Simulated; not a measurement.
# S2KCr, a composed functional: a self-consistent calculation at fixed positions

Program: an electronic-structure code (development build), plane waves with its own PAW datasets. The cell matches entry 1538538 of the Crystallography Open Database, at 0.989 times its volume per atom.

## Input

Lengths are in Å, energies in eV and positions fractional. Keys for the starting density, mixing and convergence are left out.

```yaml
crystal:
  lattice:
    - [1.80214248, 1.0404708, 7.02659238]
    - [-1.80214248, 1.0404708, 7.02659238]
    - [0.0, -2.08093163, 7.02659238]
  atoms:
    - { symbol: S, position: [0.276, 0.276, 0.276], spin: 0.0 }
    - { symbol: S, position: [0.724, 0.724, 0.724], spin: 0.0 }
    - { symbol: K, position: [0.5, 0.5, 0.5], spin: 0.0 }
    - { symbol: Cr, position: [0.0, 0.0, 0.0], spin: 3.0 }
kpoints:
  mp_grid: { grid: [4, 4, 4], shift: [0, 0, 0] }
magnetization:
  spin_polarized: true
scf:
  occupations: { method: fermi_dirac, width: 0.0535 }
hamiltonian:
  pseudopotentials: { kind: paw }
  xc:
    exchange: hjs_pbesol
    correlation: pbesol
    exx: { coeff: 0.281, omega: 0.261 }
basis:
  ecutwfc: 420
```

## Result

The hybrid ran on the mesh above. Its free energy and density were then corrected to a 6×6×6 mesh, by adding the change that a PBEsol run showed between the two meshes.

- Free energy: -6668.6667 eV per cell, -1667.1667 eV per atom (its zero depends on the PAW datasets)
- Valence electrons: 35
- k-points at the start of the run: 13
- Spin: collinear
- Total spin moment of the cell: about 3.0 μB

Electrons near each atom are the smooth valence density's integral over a sphere (radii in Å: S 1.32, K 1.40, Cr 1.40). The spheres may overlap, only waves up to 11 Å⁻¹ are summed, and the values aren't ionic charges. The spin moments are the program's own, from other spheres that don't overlap.

| Atom | Electrons | Spin moment, μB |
|---|---|---|
| S 1 | 5.48 | -0.09 |
| S 2 | 5.48 | -0.09 |
| K 3 | 7.88 | 0.00 |
| Cr 4 | 13.39 | 2.86 |

Long-wave Fourier components of the smooth valence density, as its integral over the cell times exp(-iG·r), in electrons:

| h k l | d, Å | Re | Im |
|---|---|---|---|
| 1 1 1 | 7.027 | 9.92 | 0.00 |
| 2 2 2 | 3.513 | 12.0 | 0.00 |
| 0 0 1 | 3.088 | 3.39 | 0.00 |
| 0 1 0 | 3.088 | 3.39 | 0.00 |
| 1 0 0 | 3.088 | 3.39 | 0.00 |
| 0 1 1 | 2.993 | 9.27 | 0.00 |
| 1 0 1 | 2.993 | 9.27 | 0.00 |
| 1 1 0 | 2.993 | 9.27 | 0.00 |
| 1 1 2 | 2.686 | 16.6 | 0.00 |
| 1 2 1 | 2.686 | 16.6 | 0.00 |
| 2 1 1 | 2.686 | 16.6 | 0.00 |
| 1 2 2 | 2.509 | 1.38 | 0.00 |
| 2 1 2 | 2.509 | 1.38 | 0.00 |
| 2 2 1 | 2.509 | 1.38 | 0.00 |

This state isn't known to be the ground state.
